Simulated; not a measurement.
# SrTl, a composed functional: a self-consistent calculation at fixed positions

Program: an electronic-structure code (development build), plane waves with its own PAW datasets. The cell is a known structure type with other elements put in, then strained and with its atoms displaced. It was generated, and needn't be a real material.

## Input

Lengths are in Å, energies in eV and positions fractional. Keys for the starting density, mixing and convergence are left out.

```yaml
crystal:
  lattice:
    - [3.831035, -0.000689, 0.001432]
    - [-0.000689, 3.828513, -0.00238]
    - [0.001432, -0.00238, 3.838867]
  atoms:
    - { symbol: Sr, position: [0.985202, 0.074536, 0.053331] }
    - { symbol: Tl, position: [0.443093, 0.446513, 0.553591] }
kpoints:
  mp_grid: { grid: [3, 3, 3], shift: [0, 0, 0] }
magnetization:
  spin_polarized: false
scf:
  occupations: { method: fermi_dirac, width: 0.0963 }
hamiltonian:
  pseudopotentials: { kind: paw }
  xc:
    exchange: pbe
    correlation: pbe
    exx: { coeff: 0.282, omega: 0.256 }
basis:
  ecutwfc: 420
```

## Result

The hybrid ran on the mesh above. Its free energy and density were then corrected to a 5×5×5 mesh, by adding the change that a PBE run showed between the two meshes.

- Free energy: -14995.3161 eV per cell, -7497.6581 eV per atom (its zero depends on the PAW datasets)
- Valence electrons: 23
- k-points at the start of the run: 14
- Spin: not polarised

Electrons near each atom are the smooth valence density's integral over a sphere (radii in Å: Sr 1.40, Tl 1.40). The spheres may overlap, only waves up to 11 Å⁻¹ are summed, and the values aren't ionic charges.

| Atom | Electrons |
|---|---|
| Sr 1 | 8.15 |
| Tl 2 | 11.45 |

Long-wave Fourier components of the smooth valence density, as its integral over the cell times exp(-iG·r), in electrons:

| h k l | d, Å | Re | Im |
|---|---|---|---|
| 0 0 1 | 3.839 | -2.63 | 0.93 |
| 1 0 0 | 3.831 | -2.23 | -2.49 |
| 0 1 0 | 3.829 | -2.94 | -5.55 |
| 1 0 1 | 2.713 | 10.0 | -0.83 |
| 0 1 -1 | 2.712 | 8.78 | 3.30 |
| 1 0 -1 | 2.711 | 8.34 | 5.57 |
| 0 1 1 | 2.709 | 8.91 | -2.88 |
| 1 -1 0 | 2.708 | 9.49 | 2.27 |
| 1 1 0 | 2.708 | 8.41 | 2.45 |
| 1 -1 1 | 2.215 | -1.35 | 2.06 |
| 1 1 -1 | 2.213 | 0.70 | -3.97 |
| 1 1 1 | 2.212 | -1.92 | -3.53 |
| 1 -1 -1 | 2.212 | -2.33 | 0.76 |
| 0 0 2 | 1.919 | 4.36 | -3.47 |

This state isn't known to be the ground state.
